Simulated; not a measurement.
# Zn16S15P, r2SCAN: a self-consistent calculation at fixed positions

Program: an electronic-structure code (development build), plane waves with its own PAW datasets. The cell is a crystal's, with a point defect. It was generated, and needn't be a real material.

## Input

Lengths are in Å, energies in eV and positions fractional. Keys for the starting density, mixing and convergence are left out.

```yaml
crystal:
  lattice:
    - [-5.39446564, 5.39446564, 5.39446564]
    - [5.39446564, -5.39446564, 5.39446564]
    - [5.39446564, 5.39446564, -5.39446564]
  atoms:
    - { symbol: Zn, position: [0.0, 0.0, 0.000666005] }
    - { symbol: Zn, position: [0.0, 0.250666005, 0.75] }
    - { symbol: Zn, position: [0.0, 0.5, 0.5] }
    - { symbol: Zn, position: [0.0, 0.75, 0.25] }
    - { symbol: Zn, position: [0.250666005, 0.0, 0.75] }
    - { symbol: Zn, position: [0.25, 0.25, 0.5] }
    - { symbol: Zn, position: [0.25, 0.5, 0.25] }
    - { symbol: Zn, position: [0.25, 0.75, 0.0] }
    - { symbol: Zn, position: [0.5, 0.0, 0.5] }
    - { symbol: Zn, position: [0.5, 0.25, 0.25] }
    - { symbol: Zn, position: [0.5, 0.5, 0.0] }
    - { symbol: Zn, position: [0.5, 0.75, 0.75] }
    - { symbol: Zn, position: [0.75, 0.0, 0.25] }
    - { symbol: Zn, position: [0.75, 0.25, 0.0] }
    - { symbol: Zn, position: [0.75, 0.5, 0.75] }
    - { symbol: Zn, position: [0.749333995, 0.749333995, 0.499333995] }
    - { symbol: S, position: [0.25, 0.25, 0.25] }
    - { symbol: S, position: [0.25, 0.5, 0.0] }
    - { symbol: S, position: [0.25, 0.75, 0.75] }
    - { symbol: S, position: [0.25, 0.0, 0.5] }
    - { symbol: S, position: [0.5, 0.25, 0.0] }
    - { symbol: S, position: [0.5, 0.5, 0.75] }
    - { symbol: S, position: [0.5, 0.75, 0.5] }
    - { symbol: S, position: [0.5, 0.0, 0.25] }
    - { symbol: S, position: [0.75, 0.25, 0.75] }
    - { symbol: S, position: [0.75, 0.5, 0.5] }
    - { symbol: S, position: [0.75, 0.75, 0.25] }
    - { symbol: S, position: [0.75, 0.0, 0.0] }
    - { symbol: S, position: [0.0, 0.25, 0.5] }
    - { symbol: S, position: [0.0, 0.5, 0.25] }
    - { symbol: S, position: [0.0, 0.75, 0.0] }
    - { symbol: P, position: [0.0, 0.0, 0.75], spin: 1.0 }
kpoints:
  mp_grid: { grid: [3, 3, 3], shift: [0.5, 0.5, 0.5] }
magnetization:
  spin_polarized: true
scf:
  occupations: { method: fermi_dirac }
hamiltonian:
  pseudopotentials: { kind: paw }
  xc: r2scan
basis:
  ecutwfc: 500
```

## Result

- Free energy: -67585.9166 eV per cell, -2112.0599 eV per atom (its zero depends on the PAW datasets)
- Energy extrapolated to zero smearing: -67585.8109 eV per cell
- Valence electrons: 287
- k-points at the start of the run: 4
- Spin: collinear, with every site's spin moment under 0.01 μB

Electrons near each atom are the smooth valence density's integral over a sphere (radii in Å: Zn 1.40, S 1.32, P 1.39). The spheres may overlap, only waves up to 11 Å⁻¹ are summed, and the values aren't ionic charges.

| Atom | Electrons |
|---|---|
| Zn 1 | 11.51 |
| Zn 2 | 11.51 |
| Zn 3 | 11.47 |
| Zn 4 | 11.47 |
| Zn 5 | 11.51 |
| Zn 6 | 11.47 |
| Zn 7 | 11.47 |
| Zn 8 | 11.47 |
| Zn 9 | 11.47 |
| Zn 10 | 11.47 |
| Zn 11 | 11.47 |
| Zn 12 | 11.47 |
| Zn 13 | 11.47 |
| Zn 14 | 11.47 |
| Zn 15 | 11.47 |
| Zn 16 | 11.51 |
| S 17 | 5.48 |
| S 18 | 5.48 |
| S 19 | 5.48 |
| S 20 | 5.48 |
| S 21 | 5.48 |
| S 22 | 5.48 |
| S 23 | 5.48 |
| S 24 | 5.48 |
| S 25 | 5.48 |
| S 26 | 5.48 |
| S 27 | 5.48 |
| S 28 | 5.48 |
| S 29 | 5.48 |
| S 30 | 5.48 |
| S 31 | 5.48 |
| P 32 | 4.61 |

Long-wave Fourier components of the smooth valence density, as its integral over the cell times exp(-iG·r), in electrons:

| h k l | d, Å | Re | Im |
|---|---|---|---|
| 0 0 1 | 7.629 | 0.00 | -1.02 |
| 0 1 0 | 7.629 | -1.02 | 0.00 |
| 0 1 -1 | 7.629 | 0.00 | 1.02 |
| 1 0 0 | 7.629 | -1.02 | 0.00 |
| 1 0 -1 | 7.629 | 0.00 | 1.02 |
| 1 -1 0 | 7.629 | -1.02 | 0.00 |
| 1 1 -1 | 5.394 | 0.00 | 1.07 |
| 1 -1 1 | 5.394 | 0.00 | -1.07 |
| 1 -1 -1 | 5.394 | 0.00 | 1.07 |
| 0 2 -1 | 4.405 | 0.09 | 0.99 |
| 1 1 0 | 4.405 | -0.99 | -0.09 |
| 1 1 -2 | 4.405 | 0.99 | 0.09 |
| 2 0 -1 | 4.405 | 0.09 | 0.99 |
| 0 1 1 | 4.405 | 0.09 | -0.99 |

This state isn't known to be the ground state.
